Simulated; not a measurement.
# LaRbO2, r2SCAN: a self-consistent calculation at fixed positions

Program: an electronic-structure code (development build), plane waves with its own PAW datasets. The cell is a known structure type with other elements put in, at an estimated volume, with no exact symmetry. It was generated, and needn't be a real material.

## Input

Lengths are in Å, energies in eV and positions fractional. Keys for the starting density, mixing and convergence are left out.

```yaml
crystal:
  lattice:
    - [3.56386577, -0.01439728, -0.00660136]
    - [-1.79440129, 3.14482436, 0.04004905]
    - [-0.00324706, -2.01744942, 6.43829749]
  atoms:
    - { symbol: La, position: [0.458702, 0.979271, 0.498645] }
    - { symbol: Rb, position: [0.009582, 0.002288, 0.987015] }
    - { symbol: O, position: [0.220574, 0.445865, 0.6567] }
    - { symbol: O, position: [0.810541, 0.528109, 0.33939] }
kpoints:
  mp_grid: { grid: [6, 6, 3], shift: [0.5, 0.0, 0.5] }
magnetization:
  spin_polarized: false
scf:
  occupations: { method: fermi_dirac }
  lower_state_search: "off"
hamiltonian:
  pseudopotentials: { kind: paw }
  xc: r2scan
basis:
  ecutwfc: 500
```

## Result

- Free energy: -10684.8931 eV per cell, -2671.2233 eV per atom (its zero depends on the PAW datasets)
- Energy extrapolated to zero smearing: -10684.8931 eV per cell
- Valence electrons: 32
- k-points at the start of the run: 54
- Spin: not polarised

Electrons near each atom are the smooth valence density's integral over a sphere (radii in Å: La 1.40, Rb 1.40, O 0.95). The spheres may overlap, only waves up to 11 Å⁻¹ are summed, and the values aren't ionic charges.

| Atom | Electrons |
|---|---|
| La 1 | 8.62 |
| Rb 2 | 7.50 |
| O 3 | 5.76 |
| O 4 | 5.77 |

Long-wave Fourier components of the smooth valence density, as the integral over the cell of the density times exp(-iG·r), in electrons:

| h k l | d, Å | Re | Im |
|---|---|---|---|
| 0 0 1 | 6.462 | -7.69 | 0.44 |
| 0 0 2 | 3.231 | 5.03 | 0.70 |
| 0 1 -1 | 3.085 | 2.97 | -0.72 |
| 1 -1 0 | 3.077 | -0.15 | -0.70 |
| 1 0 0 | 3.054 | 2.79 | -1.59 |
| 0 1 0 | 3.005 | -0.67 | -0.27 |
| 1 -1 1 | 2.948 | 0.55 | 1.95 |
| 1 0 -1 | 2.935 | -0.83 | 1.37 |
| 1 -1 -1 | 2.635 | 13.7 | -1.43 |
| 1 0 1 | 2.614 | 12.0 | 0.42 |
| 0 1 -2 | 2.606 | 11.8 | 0.06 |
| 0 1 1 | 2.467 | 6.04 | 0.36 |
| 1 -1 2 | 2.409 | 7.25 | -1.12 |
| 1 0 -2 | 2.406 | 6.05 | -1.97 |

This state isn't known to be the ground state.
